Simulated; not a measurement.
# I2Ba2H2, a composed functional: a self-consistent calculation at fixed positions

Program: an electronic-structure code (development build), plane waves with its own PAW datasets. The cell is strained, with displaced atoms. It was generated, and needn't be a real material.

## Input

Lengths are in Å, energies in eV and positions fractional. Keys for the starting density, mixing and convergence are left out.

```yaml
crystal:
  lattice:
    - [4.782369, -0.038935, -0.012435]
    - [-0.038935, 4.815162, -0.006925]
    - [-0.020441, -0.011384, 7.80642]
  atoms:
    - { symbol: I, position: [0.200676, 0.236233, 0.661915] }
    - { symbol: I, position: [0.713472, 0.797607, 0.342136] }
    - { symbol: Ba, position: [0.22247, 0.281784, 0.194453] }
    - { symbol: Ba, position: [0.679264, 0.760811, 0.82817] }
    - { symbol: H, position: [0.789588, 0.286636, 0.949621] }
    - { symbol: H, position: [0.213713, 0.725382, 0.970007] }
kpoints:
  mp_grid: { grid: [4, 4, 3], shift: [0.0, 0.5, 0.0] }
magnetization:
  spin_polarized: false
scf:
  occupations: { method: fermi_dirac }
  lower_state_search: "off"
hamiltonian:
  pseudopotentials: { kind: paw }
  xc:
    exchange: { pbe: { weight: 1.0, kappa: 0.626, mu: 0.1109 } }
    correlation: lyp
basis:
  ecutwfc: 420
```

## Result

- Free energy: -26510.4833 eV per cell, -4418.4139 eV per atom (its zero depends on the PAW datasets)
- Energy extrapolated to zero smearing: -26510.4833 eV per cell
- Valence electrons: 56
- k-points at the start of the run: 24
- Spin: not polarised

Electrons near each atom are the smooth valence density's integral over a sphere (radii in Å: I 1.40, Ba 1.40, H 0.66). The spheres may overlap, only waves up to 11 Å⁻¹ are summed, and the values aren't ionic charges.

| Atom | Electrons |
|---|---|
| I 1 | 15.14 |
| I 2 | 15.14 |
| Ba 3 | 7.30 |
| Ba 4 | 7.34 |
| H 5 | 0.61 |
| H 6 | 0.62 |

Long-wave Fourier components of the smooth valence density, as its integral over the cell times exp(-iG·r), in electrons:

| h k l | d, Å | Re | Im |
|---|---|---|---|
| 0 0 1 | 7.806 | -8.07 | 0.33 |
| 0 1 0 | 4.815 | 4.02 | -0.43 |
| 1 0 0 | 4.782 | -0.06 | -0.22 |
| 0 1 -1 | 4.103 | -14.6 | 1.80 |
| 0 1 1 | 4.093 | 8.23 | -0.15 |
| 1 0 -1 | 4.087 | -12.1 | -2.84 |
| 1 0 1 | 4.068 | 10.6 | 3.01 |
| 0 0 2 | 3.903 | -15.4 | 2.10 |
| 1 -1 0 | 3.421 | 26.5 | 11.7 |
| 1 1 0 | 3.366 | -27.7 | -4.98 |
| 1 -1 -1 | 3.135 | -11.4 | -3.17 |
| 1 -1 1 | 3.131 | -7.17 | -2.52 |
| 1 1 -1 | 3.097 | 4.08 | -0.24 |
| 1 1 1 | 3.084 | 14.7 | 2.37 |

This state isn't known to be the ground state.
